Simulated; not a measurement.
# Al4Li9, r2SCAN: a self-consistent calculation at fixed positions

Program: an electronic-structure code (development build), plane waves with its own PAW datasets. The cell matches entry 1563404 of the Crystallography Open Database, at 1.014 times its volume per atom.

## Input

Lengths are in Å, energies in eV and positions fractional. Keys for the starting density, mixing and convergence are left out.

```yaml
crystal:
  lattice:
    - [9.50022752, 2.26210482, 0.0]
    - [9.50022752, -2.26210482, 0.0]
    - [1.42778636, 0.0, -5.25874457]
  atoms:
    - { symbol: Al, position: [0.8497, 0.8497, 0.21378] }
    - { symbol: Al, position: [0.1503, 0.1503, 0.78622] }
    - { symbol: Al, position: [0.38538, 0.38538, 0.93571] }
    - { symbol: Al, position: [0.61462, 0.61462, 0.06429] }
    - { symbol: Li, position: [0.0, 0.0, 0.0] }
    - { symbol: Li, position: [0.9144, 0.9144, 0.641] }
    - { symbol: Li, position: [0.0856, 0.0856, 0.359] }
    - { symbol: Li, position: [0.23302, 0.23302, 0.1569] }
    - { symbol: Li, position: [0.76698, 0.76698, 0.8431] }
    - { symbol: Li, position: [0.3081, 0.3081, 0.5235] }
    - { symbol: Li, position: [0.6919, 0.6919, 0.4765] }
    - { symbol: Li, position: [0.45656, 0.45656, 0.3255] }
    - { symbol: Li, position: [0.54344, 0.54344, 0.6745] }
kpoints:
  mp_grid: { grid: [4, 4, 4], shift: [0.0, 0.0, 0.0] }
magnetization:
  spin_polarized: false
scf:
  occupations: { method: cold, width: 0.0124 }
  lower_state_search: "off"
hamiltonian:
  pseudopotentials: { kind: paw }
  xc: r2scan
basis:
  ecutwfc: 500
```

## Result

- Free energy: -4009.7495 eV per cell, -308.4423 eV per atom (its zero depends on the PAW datasets)
- Energy extrapolated to zero smearing: -4009.7494 eV per cell
- Valence electrons: 39
- k-points at the start of the run: 24
- Spin: not polarised

Electrons near each atom are the smooth valence density's integral over a sphere (radii in Å: Al 1.40, Li 1.40). The spheres may overlap, only waves up to 11 Å⁻¹ are summed, and the values aren't ionic charges.

| Atom | Electrons |
|---|---|
| Al 1 | 1.95 |
| Al 2 | 1.95 |
| Al 3 | 1.94 |
| Al 4 | 1.94 |
| Li 5 | 2.62 |
| Li 6 | 2.67 |
| Li 7 | 2.67 |
| Li 8 | 2.60 |
| Li 9 | 2.60 |
| Li 10 | 2.66 |
| Li 11 | 2.66 |
| Li 12 | 2.60 |
| Li 13 | 2.60 |

Long-wave Fourier components of the smooth valence density, as its integral over the cell times exp(-iG·r), in electrons:

| h k l | d, Å | Re | Im |
|---|---|---|---|
| 1 1 0 | 9.168 | -0.35 | 0.00 |
| 0 0 1 | 5.259 | -0.86 | 0.00 |
| 1 1 1 | 5.186 | -0.22 | 0.00 |
| 2 2 0 | 4.584 | 1.06 | 0.00 |
| 0 1 0 | 4.393 | 0.16 | 0.00 |
| 1 0 0 | 4.393 | 0.16 | 0.00 |
| 1 1 -1 | 4.120 | 1.03 | 0.00 |
| 2 2 1 | 4.016 | 2.91 | 0.00 |
| 1 2 0 | 3.636 | 0.61 | 0.00 |
| 2 1 0 | 3.636 | 0.61 | 0.00 |
| 0 1 1 | 3.480 | -1.18 | 0.00 |
| 1 0 1 | 3.480 | -1.18 | 0.00 |
| 0 1 -1 | 3.272 | 6.03 | 0.00 |
| 1 0 -1 | 3.272 | 6.03 | 0.00 |

This state isn't known to be the ground state.
